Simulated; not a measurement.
# MnTl2In, PBE +U with spin-orbit coupling: a self-consistent calculation at fixed positions

Program: an electronic-structure code (development build), plane waves with its own PAW datasets. The cell is a known structure type with other elements put in, then strained and with its atoms displaced. It was generated, and needn't be a real material.

## Input

Lengths are in Å, energies in eV and positions fractional. Keys for the starting density, mixing and convergence are left out.

```yaml
crystal:
  lattice:
    - [0.004892, 3.500415, 3.49868]
    - [3.500364, -7.5e-05, 3.503647]
    - [3.513486, 3.518504, -0.013196]
  atoms:
    - { symbol: Mn, position: [0.5006, 0.48224, 0.46754], spin: 4.5, spin_axis: [0.7066, 0.70761, -0.00265] }
    - { symbol: Tl, position: [0.280861, 0.281017, 0.234985] }
    - { symbol: Tl, position: [0.753639, 0.800428, 0.735048] }
    - { symbol: In, position: [0.962607, 0.98219, 0.026585] }
kpoints:
  mp_grid: { grid: [5, 5, 5], shift: [0.0, 0.0, 0.5] }
magnetization:
  noncollinear: true
  spin_orbit: true
scf:
  occupations: { method: fermi_dirac }
hamiltonian:
  pseudopotentials: { kind: paw_fr }
  xc: pbe
  hubbard:
    projectors: all-electron-ortho-atomic
    sites: [{ species: Mn, l: d, u_eff: 3.01 }]
basis:
  ecutwfc: 420
```

## Result

- Free energy: -32455.2712 eV per cell, -8113.8178 eV per atom (its zero depends on the PAW datasets)
- Energy extrapolated to zero smearing: -32455.2431 eV per cell
- Valence electrons: 54
- k-points at the start of the run: 125
- Spin: spinor wavefunctions
- Total spin moment of the cell: about (2.7, 0.9, -3.5) μB

Electrons near each atom are the smooth valence density's integral over a sphere (radii in Å: Mn 1.40, Tl 1.40, In 1.40). The spheres may overlap, only waves up to 11 Å⁻¹ are summed, and the values aren't ionic charges. The spin moments are the program's own, under a smooth weight round each atom that overlaps its neighbours', so an atom can show some of a neighbour's spin and they needn't add up to the total.

| Atom | Electrons | Spin moment (x, y, z), μB |
|---|---|---|
| Mn 1 | 13.93 | 2.44, 0.84, -3.12 |
| Tl 2 | 11.51 | 0.00, 0.00, 0.00 |
| Tl 3 | 11.49 | 0.00, 0.00, 0.00 |
| In 4 | 11.57 | 0.00, 0.00, 0.01 |

Eigenvalues of the Hubbard occupation matrices (spin and orbital together):

- Mn 1 3d: 0.05 0.06 0.10 0.10 0.14 0.98 0.98 0.98 0.99 0.99

Long-wave Fourier components of the smooth valence density, as its integral over the cell times exp(-iG·r), in electrons:

| h k l | d, Å | Re | Im |
|---|---|---|---|
| 0 0 1 | 4.067 | -2.43 | -3.98 |
| 0 1 0 | 4.047 | -1.48 | -0.59 |
| 1 1 1 | 4.047 | -1.69 | -2.14 |
| 1 0 0 | 4.039 | -4.32 | 2.38 |
| 1 0 1 | 3.509 | 3.45 | 3.05 |
| 1 1 0 | 3.508 | 4.12 | 9.86 |
| 0 1 1 | 3.504 | 3.31 | 5.62 |
| 0 1 -1 | 2.487 | 25.2 | -2.83 |
| 1 1 2 | 2.486 | 24.8 | 2.67 |
| 1 0 -1 | 2.482 | 25.2 | -1.61 |
| 1 2 1 | 2.476 | 23.5 | 0.11 |
| 2 1 1 | 2.474 | 24.3 | 1.30 |
| 1 -1 0 | 2.473 | 25.7 | 1.28 |
| 1 0 2 | 2.122 | -1.49 | -3.58 |

This state isn't known to be the ground state.
